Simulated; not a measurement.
# Se4Nd2, PBE +U: a self-consistent calculation at fixed positions

Program: an electronic-structure code (development build), plane waves with its own PAW datasets. The cell is a known structure type with other elements put in, at an estimated volume. It was generated, and needn't be a real material.

## Input

Lengths are in Å, energies in eV and positions fractional. Keys for the starting density, mixing and convergence are left out.

```yaml
crystal:
  lattice:
    - [4.177042, 0.0, 0.0]
    - [0.0, 4.177042, 0.0]
    - [0.0, 0.0, 8.522187]
  atoms:
    - { symbol: Se, position: [0.0, 0.0, 0.0] }
    - { symbol: Se, position: [0.5, 0.5, 0.0] }
    - { symbol: Se, position: [0.5, 0.0, 0.63] }
    - { symbol: Se, position: [0.0, 0.5, 0.37] }
    - { symbol: Nd, position: [0.5, 0.0, 0.27], spin: 3.0 }
    - { symbol: Nd, position: [0.0, 0.5, 0.73], spin: 3.0 }
kpoints:
  mp_grid: { grid: [4, 4, 2], shift: [0.5, 0.5, 0.5] }
magnetization:
  spin_polarized: true
scf:
  occupations: { method: fermi_dirac, width: 0.041 }
hamiltonian:
  pseudopotentials: { kind: paw }
  xc: pbe
  hubbard:
    sites: [{ species: Nd, l: f, u_eff: 2.85 }]
    projectors: all-electron-ortho-atomic
basis:
  ecutwfc: 420
```

## Result

- Free energy: -36546.7361 eV per cell, -6091.1227 eV per atom (its zero depends on the PAW datasets)
- Energy extrapolated to zero smearing: -36546.7291 eV per cell
- Valence electrons: 92
- k-points at the start of the run: 16 (the crystal's symmetry wasn't imposed)
- Spin: collinear
- Total spin moment of the cell: about 6.4 μB

Electrons near each atom are the smooth valence density's integral over a sphere (radii in Å: Se 1.40, Nd 1.40). The spheres may overlap, only waves up to 11 Å⁻¹ are summed, and the values aren't ionic charges. The spin moments are the program's own, from other spheres that don't overlap.

| Atom | Electrons | Spin moment, μB |
|---|---|---|
| Se 1 | 14.92 | 0.08 |
| Se 2 | 14.92 | 0.08 |
| Se 3 | 15.07 | -0.05 |
| Se 4 | 15.07 | -0.05 |
| Nd 5 | 11.43 | 3.07 |
| Nd 6 | 11.43 | 3.07 |

Long-wave Fourier components of the smooth valence density, as its integral over the cell times exp(-iG·r), in electrons:

| h k l | d, Å | Re | Im |
|---|---|---|---|
| 0 0 1 | 8.522 | 6.34 | 0.00 |
| 0 0 2 | 4.261 | 6.60 | 0.00 |
| 0 1 1 | 3.751 | 0.00 | 1.78 |
| 0 1 -1 | 3.751 | 0.00 | -1.78 |
| 1 0 1 | 3.751 | 0.00 | -1.78 |
| 1 0 -1 | 3.751 | 0.00 | 1.78 |
| 0 1 2 | 2.983 | 0.00 | -18.6 |
| 0 1 -2 | 2.983 | 0.00 | 18.6 |
| 1 0 2 | 2.983 | 0.00 | 18.6 |
| 1 0 -2 | 2.983 | 0.00 | -18.6 |
| 1 1 0 | 2.954 | -12.9 | 0.00 |
| 1 -1 0 | 2.954 | -12.9 | 0.00 |
| 0 0 3 | 2.841 | 41.4 | 0.00 |
| 1 1 1 | 2.791 | 36.4 | 0.00 |

This state isn't known to be the ground state. An open f shell has many self-consistent states, and a run often ends in a higher one.
